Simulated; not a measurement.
# Pd6Bi2, a composed functional: a self-consistent calculation at fixed positions

Program: an electronic-structure code (development build), plane waves with its own PAW datasets. The cell is a known structure type with other elements put in, at an estimated volume. It was generated, and needn't be a real material.

## Input

Lengths are in Å, energies in eV and positions fractional. Keys for the starting density, mixing and convergence are left out.

```yaml
crystal:
  lattice:
    - [4.975105, 0.0, 0.0]
    - [0.0, 3.46694, 0.0]
    - [-1.134315, 0.0, 8.61599]
  atoms:
    - { symbol: Pd, position: [0.888, 0.75, 0.169] }
    - { symbol: Pd, position: [0.112, 0.25, 0.831] }
    - { symbol: Pd, position: [0.455, 0.75, 0.175] }
    - { symbol: Pd, position: [0.545, 0.25, 0.825] }
    - { symbol: Bi, position: [0.715, 0.25, 0.343] }
    - { symbol: Bi, position: [0.285, 0.75, 0.657] }
    - { symbol: Pd, position: [0.764, 0.75, 0.553] }
    - { symbol: Pd, position: [0.236, 0.25, 0.447] }
kpoints:
  mp_grid: { grid: [3, 4, 1], shift: [0, 0, 0] }
magnetization:
  spin_polarized: false
scf:
  occupations: { method: gaussian, width: 0.1688 }
hamiltonian:
  pseudopotentials: { kind: paw }
  xc:
    exchange: pbe
    correlation: pbe
    exx: [{ coeff: 0.226, omega: 0.59 }, { coeff: 0.072 }]
basis:
  ecutwfc: 420
```

## Result

The hybrid ran on the mesh above. Its free energy and density were then corrected to a 4×5×2 mesh, by adding the change that a PBE run showed between the two meshes.

- Free energy: -66640.9599 eV per cell, -8330.1200 eV per atom (its zero depends on the PAW datasets)
- Valence electrons: 138
- k-points at the start of the run: 6
- Spin: not polarised

Electrons near each atom are the smooth valence density's integral over a sphere (radii in Å: Pd 1.40, Bi 1.40). The spheres may overlap, only waves up to 11 Å⁻¹ are summed, and the values aren't ionic charges.

| Atom | Electrons |
|---|---|
| Pd 1 | 17.74 |
| Pd 2 | 17.74 |
| Pd 3 | 17.76 |
| Pd 4 | 17.76 |
| Bi 5 | 13.43 |
| Bi 6 | 13.43 |
| Pd 7 | 17.60 |
| Pd 8 | 17.60 |

Long-wave Fourier components of the smooth valence density, as its integral over the cell times exp(-iG·r), in electrons:

| h k l | d, Å | Re | Im |
|---|---|---|---|
| 0 0 1 | 8.616 | -15.1 | 0.00 |
| 1 0 0 | 4.933 | -8.34 | 0.00 |
| 1 0 -1 | 4.544 | -19.3 | 0.00 |
| 0 0 2 | 4.308 | -17.9 | 0.00 |
| 1 0 1 | 4.058 | 14.7 | 0.00 |
| 1 0 -2 | 3.477 | -0.48 | 0.00 |
| 0 1 1 | 3.216 | 21.4 | 0.00 |
| 0 1 -1 | 3.216 | -21.4 | 0.00 |
| 1 0 2 | 3.053 | 14.8 | 0.00 |
| 0 0 3 | 2.872 | -42.4 | 0.00 |
| 1 1 0 | 2.836 | -16.2 | 0.00 |
| 1 -1 0 | 2.836 | 16.2 | 0.00 |
| 1 1 -1 | 2.756 | 10.8 | 0.00 |
| 1 -1 -1 | 2.756 | -10.8 | 0.00 |

This state isn't known to be the ground state.
